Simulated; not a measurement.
# K2Cu2Lu2Se6, r2SCAN: a self-consistent calculation at fixed positions

Program: an electronic-structure code (development build), plane waves with its own PAW datasets. The cell is a known structure type with other elements put in, then strained and with its atoms displaced. It was generated, and needn't be a real material.

## Input

Lengths are in Å, energies in eV and positions fractional. Keys for the starting density, mixing and convergence are left out.

```yaml
crystal:
  lattice:
    - [3.974988, -1.7e-05, -0.002299]
    - [1.987524, -6.958115, 0.010048]
    - [0.00594, 0.016533, -10.205557]
  atoms:
    - { symbol: K, position: [0.771647, 0.488556, 0.743474] }
    - { symbol: K, position: [0.245607, 0.496207, 0.262168] }
    - { symbol: Cu, position: [0.505217, 0.076473, 0.77831] }
    - { symbol: Cu, position: [0.59205, 0.914682, 0.256186] }
    - { symbol: Lu, position: [0.947879, 0.986327, 0.98375] }
    - { symbol: Lu, position: [0.990322, 0.001202, 0.510721] }
    - { symbol: Se, position: [0.082617, 0.890759, 0.747762] }
    - { symbol: Se, position: [0.989914, 0.138506, 0.255246] }
    - { symbol: Se, position: [0.34015, 0.240029, 0.928312] }
    - { symbol: Se, position: [0.60409, 0.751699, 0.430497] }
    - { symbol: Se, position: [0.647457, 0.728754, 0.053116] }
    - { symbol: Se, position: [0.365445, 0.263661, 0.552425] }
kpoints:
  mp_grid: { grid: [5, 3, 2], shift: [0.5, 0.0, 0.5] }
magnetization:
  spin_polarized: false
scf:
  occupations: { method: methfessel_paxton, width: 0.1572 }
  lower_state_search: "off"
hamiltonian:
  pseudopotentials: { kind: paw }
  xc: r2scan
basis:
  ecutwfc: 500
```

## Result

- Free energy: -78716.8631 eV per cell, -6559.7386 eV per atom (its zero depends on the PAW datasets)
- Energy extrapolated to zero smearing: -78716.8608 eV per cell
- Valence electrons: 202
- k-points at the start of the run: 15
- Spin: not polarised

Electrons near each atom are the smooth valence density's integral over a sphere (radii in Å: K 1.40, Cu 1.40, Lu 1.40, Se 1.40). The spheres may overlap, only waves up to 11 Å⁻¹ are summed, and the values aren't ionic charges.

| Atom | Electrons |
|---|---|
| K 1 | 7.84 |
| K 2 | 7.86 |
| Cu 3 | 19.37 |
| Cu 4 | 18.81 |
| Lu 5 | 23.08 |
| Lu 6 | 22.98 |
| Se 7 | 15.39 |
| Se 8 | 15.09 |
| Se 9 | 15.70 |
| Se 10 | 15.34 |
| Se 11 | 15.13 |
| Se 12 | 15.12 |

Long-wave Fourier components of the smooth valence density, as its integral over the cell times exp(-iG·r), in electrons:

| h k l | d, Å | Re | Im |
|---|---|---|---|
| 0 0 1 | 10.206 | 0.66 | 3.90 |
| 0 1 0 | 6.958 | 80.1 | -0.11 |
| 0 1 -1 | 5.758 | -16.2 | -4.74 |
| 0 1 1 | 5.740 | 21.1 | 8.01 |
| 0 0 2 | 5.103 | 6.91 | 14.2 |
| 0 1 -2 | 4.121 | 1.65 | -7.10 |
| 0 1 2 | 4.109 | 7.06 | 12.5 |
| 1 1 0 | 3.822 | -8.71 | 6.94 |
| 1 0 0 | 3.822 | 0.23 | 8.90 |
| 1 0 1 | 3.582 | 16.0 | 7.66 |
| 1 1 1 | 3.580 | -26.0 | 12.9 |
| 1 1 -1 | 3.579 | 12.3 | -1.89 |
| 1 0 -1 | 3.577 | -16.5 | 5.90 |
| 0 2 0 | 3.479 | 17.6 | 2.50 |

This state isn't known to be the ground state.
